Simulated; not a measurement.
# VO3Sr, PBE: a self-consistent calculation at fixed positions

Program: an electronic-structure code (development build), plane waves with its own PAW datasets. The cell is a known structure type with other elements put in, at an estimated volume. It was generated, and needn't be a real material.

## Input

Lengths are in Å, energies in eV and positions fractional. Keys for the starting density, mixing and convergence are left out.

```yaml
crystal:
  lattice:
    - [3.85179736, 0.0, 0.0]
    - [0.0, 3.85179736, 0.0]
    - [0.0, 0.0, 3.85179736]
  atoms:
    - { symbol: V, position: [0.0, 0.0, 0.0], spin: 2.0 }
    - { symbol: O, position: [0.5, 0.0, 0.0] }
    - { symbol: O, position: [0.0, 0.5, 0.0] }
    - { symbol: O, position: [0.0, 0.0, 0.5] }
    - { symbol: Sr, position: [0.5, 0.5, 0.5] }
kpoints:
  mp_grid: { grid: [5, 5, 5], shift: [0.0, 0.0, 0.0] }
magnetization:
  spin_polarized: true
scf:
  occupations: { method: gaussian, width: 0.047 }
hamiltonian:
  pseudopotentials: { kind: paw }
  xc: pbe
basis:
  ecutwfc: 420
```

## Result

- Free energy: -8165.2299 eV per cell, -1633.0460 eV per atom (its zero depends on the PAW datasets)
- Energy extrapolated to zero smearing: -8165.2281 eV per cell
- Valence electrons: 41
- k-points at the start of the run: 10
- Spin: collinear
- Total spin moment of the cell: about 0.8 μB

Electrons near each atom are the smooth valence density's integral over a sphere (radii in Å: V 1.40, O 0.95, Sr 1.40). The spheres may overlap, only waves up to 11 Å⁻¹ are summed, and the values aren't ionic charges. The spin moments are the program's own, from other spheres that don't overlap.

| Atom | Electrons | Spin moment, μB |
|---|---|---|
| V 1 | 13.46 | 0.58 |
| O 2 | 5.73 | 0.00 |
| O 3 | 5.73 | 0.00 |
| O 4 | 5.73 | 0.00 |
| Sr 5 | 8.09 | 0.00 |

Long-wave Fourier components of the smooth valence density, as its integral over the cell times exp(-iG·r), in electrons:

| h k l | d, Å | Re | Im |
|---|---|---|---|
| 0 0 1 | 3.852 | 8.63 | 0.00 |
| 0 1 0 | 3.852 | 8.63 | 0.00 |
| 1 0 0 | 3.852 | 8.63 | 0.00 |
| 0 1 1 | 2.724 | 7.50 | 0.00 |
| 0 1 -1 | 2.724 | 7.50 | 0.00 |
| 1 0 1 | 2.724 | 7.50 | 0.00 |
| 1 0 -1 | 2.724 | 7.50 | 0.00 |
| 1 1 0 | 2.724 | 7.50 | 0.00 |
| 1 -1 0 | 2.724 | 7.50 | 0.00 |
| 1 1 1 | 2.224 | -7.00 | 0.00 |
| 1 1 -1 | 2.224 | -7.00 | 0.00 |
| 1 -1 1 | 2.224 | -7.00 | 0.00 |
| 1 -1 -1 | 2.224 | -7.00 | 0.00 |
| 0 0 2 | 1.926 | 16.1 | 0.00 |

This state isn't known to be the ground state.
